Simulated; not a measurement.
# F12Rb4Co2As, a composed functional +U: a self-consistent calculation at fixed positions

Program: an electronic-structure code (development build), plane waves with its own PAW datasets. The cell is a crystal's, with a point defect. It was generated, and needn't be a real material.

## Input

Lengths are in Å, energies in eV and positions fractional. Keys for the starting density, mixing and convergence are left out.

```yaml
crystal:
  lattice:
    - [-4.393437, -0.046233, 4.364396]
    - [4.309501, 0.017325, 4.28046]
    - [0.063558, 8.446221, -0.028907]
  atoms:
    - { symbol: F, position: [0.279799, 0.702567, 0.509008] }
    - { symbol: F, position: [0.806554, 0.208081, 0.005153] }
    - { symbol: F, position: [0.986328, 0.99957, 0.176664] }
    - { symbol: F, position: [0.498682, 0.481815, 0.688754] }
    - { symbol: F, position: [0.196035, 0.807458, 0.986966] }
    - { symbol: F, position: [0.709033, 0.280424, 0.500402] }
    - { symbol: F, position: [0.982611, 0.989483, 0.811392] }
    - { symbol: F, position: [0.525152, 0.524211, 0.318792] }
    - { symbol: F, position: [0.197031, 0.180035, 0.00442] }
    - { symbol: F, position: [0.708862, 0.703512, 0.49405] }
    - { symbol: F, position: [0.29824, 0.306534, 0.5004] }
    - { symbol: F, position: [0.802901, 0.798822, 0.001041] }
    - { symbol: Rb, position: [0.009941, 0.505537, 0.241739] }
    - { symbol: Rb, position: [0.523522, 0.999655, 0.763002] }
    - { symbol: Rb, position: [0.967919, 0.510263, 0.749505] }
    - { symbol: Rb, position: [0.522842, 0.99159, 0.271232] }
    - { symbol: Co, position: [0.983366, 0.996016, 0.986835] }
    - { symbol: Co, position: [0.525209, 0.524802, 0.49629] }
    - { symbol: As, position: [0.534944, 0.423567, 0.069584] }
kpoints:
  mp_grid: { grid: [3, 3, 2], shift: [0.0, 0.5, 0.5] }
magnetization:
  spin_polarized: false
scf:
  occupations: { method: fermi_dirac }
  lower_state_search: "off"
hamiltonian:
  pseudopotentials: { kind: paw }
  xc:
    exchange: { pbe: { weight: 1.0, kappa: 0.564, mu: 0.1032 } }
    correlation: pbe
  hubbard:
    projectors: all-electron-ortho-atomic
    sites: [{ species: Co, l: d, u_eff: 1.9 }]
total_charge: -2
basis:
  ecutwfc: 420
```

## Result

- Free energy: -37275.8612 eV per cell, -1961.8874 eV per atom (its zero depends on the PAW datasets)
- Energy extrapolated to zero smearing: -37275.7285 eV per cell
- Valence electrons: 171
- k-points at the start of the run: 9
- Spin: not polarised

Electrons near each atom are the smooth valence density's integral over a sphere (radii in Å: F 0.96, Rb 1.40, Co 1.39, As 1.40). The spheres may overlap, only waves up to 11 Å⁻¹ are summed, and the values aren't ionic charges.

| Atom | Electrons |
|---|---|
| F 1 | 6.69 |
| F 2 | 6.79 |
| F 3 | 6.90 |
| F 4 | 6.83 |
| F 5 | 6.75 |
| F 6 | 6.69 |
| F 7 | 7.08 |
| F 8 | 7.05 |
| F 9 | 6.77 |
| F 10 | 6.93 |
| F 11 | 6.69 |
| F 12 | 6.84 |
| Rb 13 | 7.50 |
| Rb 14 | 7.47 |
| Rb 15 | 7.47 |
| Rb 16 | 7.51 |
| Co 17 | 22.68 |
| Co 18 | 21.38 |
| As 19 | 13.81 |

Eigenvalues of the Hubbard occupation matrices (for one spin):

- Co 17 3d: 0.35 0.37 0.97 0.97 0.98
- Co 18 3d: 0.31 0.36 0.98 0.98 0.99

Long-wave Fourier components of the smooth valence density, as its integral over the cell times exp(-iG·r), in electrons:

| h k l | d, Å | Re | Im |
|---|---|---|---|
| 0 0 1 | 8.445 | 12.9 | -4.36 |
| 1 0 0 | 6.192 | -10.7 | 12.1 |
| 0 1 0 | 6.074 | -10.1 | -1.55 |
| 1 0 -1 | 5.030 | 42.9 | -4.82 |
| 1 0 1 | 4.958 | 45.5 | 8.35 |
| 0 1 1 | 4.944 | 42.7 | -0.65 |
| 0 1 -1 | 4.918 | 46.9 | -13.1 |
| 1 -1 0 | 4.351 | 43.7 | -6.94 |
| 1 1 0 | 4.322 | 45.7 | 2.55 |
| 0 0 2 | 4.223 | 46.0 | -4.80 |
| 1 -1 -1 | 3.891 | 9.98 | -3.23 |
| 1 1 -1 | 3.857 | 12.7 | 9.16 |
| 1 -1 1 | 3.845 | 8.97 | -9.98 |
| 1 1 1 | 3.837 | 10.4 | 4.61 |

This state isn't known to be the ground state.
